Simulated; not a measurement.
# Ga2H2N, LDA: a self-consistent calculation at fixed positions

Program: an electronic-structure code (development build), plane waves with its own PAW datasets. The cell is a known structure type with other elements put in, at an estimated volume. It was generated, and needn't be a real material.

## Input

Lengths are in Å, energies in eV and positions fractional. Keys for the starting density, mixing and convergence are left out.

```yaml
crystal:
  lattice:
    - [1.975374, 3.421445, 0.0]
    - [-1.975374, 3.421445, 0.0]
    - [0.0, 0.0, 4.225749]
  atoms:
    - { symbol: Ga, position: [0.3333, 0.3334, 0.4656] }
    - { symbol: Ga, position: [0.6667, 0.6666, 0.5344] }
    - { symbol: H, position: [0.3333, 0.3334, 0.1067] }
    - { symbol: H, position: [0.6667, 0.6666, 0.8933] }
    - { symbol: "N", position: [0.0, 0.0, 0.0] }
kpoints:
  mp_grid: { grid: [5, 5, 4], shift: [0.0, 0.0, 0.5] }
magnetization:
  spin_polarized: false
scf:
  occupations: { method: fermi_dirac, width: 0.0848 }
  lower_state_search: "off"
hamiltonian:
  pseudopotentials: { kind: paw }
  xc: lda
basis:
  ecutwfc: 420
```

## Result

- Free energy: -7811.2860 eV per cell, -1562.2572 eV per atom (its zero depends on the PAW datasets)
- Energy extrapolated to zero smearing: -7811.2623 eV per cell
- Valence electrons: 33
- k-points at the start of the run: 30
- Spin: not polarised

Electrons near each atom are the smooth valence density's integral over a sphere (radii in Å: Ga 1.40, H 0.66, N 1.02). The spheres may overlap, only waves up to 11 Å⁻¹ are summed, and the values aren't ionic charges.

| Atom | Electrons |
|---|---|
| Ga 1 | 12.37 |
| Ga 2 | 12.37 |
| H 3 | 0.60 |
| H 4 | 0.60 |
| N 5 | 4.15 |

Long-wave Fourier components of the smooth valence density, as its integral over the cell times exp(-iG·r), in electrons:

| h k l | d, Å | Re | Im |
|---|---|---|---|
| 0 0 1 | 4.226 | -15.3 | 0.00 |
| 0 1 0 | 3.421 | -6.76 | 0.00 |
| 1 0 0 | 3.421 | -6.75 | 0.00 |
| 1 1 0 | 3.421 | -6.75 | 0.00 |
| 0 1 1 | 2.659 | 6.89 | 0.00 |
| 0 1 -1 | 2.659 | 14.5 | 0.00 |
| 1 0 1 | 2.659 | 6.88 | 0.00 |
| 1 0 -1 | 2.659 | 14.5 | 0.00 |
| 1 1 1 | 2.659 | 14.5 | 0.00 |
| 1 1 -1 | 2.659 | 6.88 | 0.00 |
| 0 0 2 | 2.113 | 15.3 | 0.00 |
| 1 -1 0 | 1.975 | 16.3 | 0.00 |
| 1 2 0 | 1.975 | 16.3 | 0.00 |
| 2 1 0 | 1.975 | 16.3 | 0.00 |

This state isn't known to be the ground state.
